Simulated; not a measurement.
# F2O2KAm, PBE +U with spin-orbit coupling: a self-consistent calculation at fixed positions

Program: an electronic-structure code (development build), plane waves with its own PAW datasets. The cell matches entry 4124620 of the Crystallography Open Database, at 1.004 times its volume per atom.

## Input

Lengths are in Å, energies in eV and positions fractional. Keys for the starting density, mixing and convergence are left out.

```yaml
crystal:
  lattice:
    - [1.314001, -4.014246, 0.0]
    - [5.474735, 4.014246, 0.0]
    - [0.0, -2.222179, 3.592032]
  atoms:
    - { symbol: F, position: [0.356, 0.068, 0.356] }
    - { symbol: F, position: [0.644, 0.932, 0.644] }
    - { symbol: O, position: [0.102, 0.306, 0.102] }
    - { symbol: O, position: [0.898, 0.694, 0.898] }
    - { symbol: K, position: [0.5, 0.5, 0.5] }
    - { symbol: Am, position: [0.0, 0.0, 0.0] }
kpoints:
  mp_grid: { grid: [5, 3, 5], shift: [0.5, 0.5, 0.5] }
magnetization:
  noncollinear: true
  spin_orbit: true
scf:
  occupations: { method: fermi_dirac, width: 0.0138 }
hamiltonian:
  pseudopotentials: { kind: paw_fr }
  xc: pbe
  hubbard:
    projectors: all-electron-ortho-atomic
    sites: [{ species: Am, l: f, u_eff: 4.65 }]
basis:
  ecutwfc: 420
```

## Result

- Free energy: -20011.7852 eV per cell, -3335.2975 eV per atom (its zero depends on the PAW datasets)
- Energy extrapolated to zero smearing: -20011.7852 eV per cell
- Valence electrons: 52
- k-points at the start of the run: 24
- Spin: spinor wavefunctions, with every site's spin moment under 0.01 μB

Electrons near each atom are the smooth valence density's integral over a sphere (radii in Å: F 0.96, O 0.95, K 1.40, Am 1.40). The spheres may overlap, only waves up to 11 Å⁻¹ are summed, and the values aren't ionic charges.

| Atom | Electrons |
|---|---|
| F 1 | 6.72 |
| F 2 | 6.72 |
| O 3 | 5.64 |
| O 4 | 5.64 |
| K 5 | 7.88 |
| Am 6 | 14.65 |

Eigenvalues of the Hubbard occupation matrices (spin and orbital together):

- Am 6 5f: 0.01 0.01 0.03 0.03 0.12 0.12 0.18 0.18 0.63 0.63 1.00 1.00 1.00 1.00

Long-wave Fourier components of the smooth valence density, as the integral over the cell of the density times exp(-iG·r), in electrons:

| h k l | d, Å | Re | Im |
|---|---|---|---|
| 0 1 0 | 6.336 | 14.5 | 0.00 |
| 0 0 1 | 3.592 | 4.80 | 0.00 |
| 1 -1 1 | 3.592 | 4.80 | 0.00 |
| 1 0 0 | 3.592 | 4.80 | 0.00 |
| 1 0 1 | 3.414 | 15.3 | 0.00 |
| 0 1 -1 | 3.414 | 15.3 | 0.00 |
| 1 -1 0 | 3.414 | 15.3 | 0.00 |
| 0 2 0 | 3.168 | 14.5 | 0.00 |
| 0 1 1 | 2.899 | -3.88 | 0.00 |
| 1 1 0 | 2.899 | -3.88 | 0.00 |
| 1 -2 1 | 2.899 | -3.88 | 0.00 |
| 1 1 1 | 2.636 | -3.46 | 0.00 |
| 0 2 -1 | 2.636 | -3.46 | 0.00 |
| 1 -2 0 | 2.636 | -3.46 | 0.00 |

A later search on this cell and these settings reached a state 124 meV per atom lower, so the state above isn't the ground state. An open f shell has many self-consistent states, and a run often ends in a higher one.
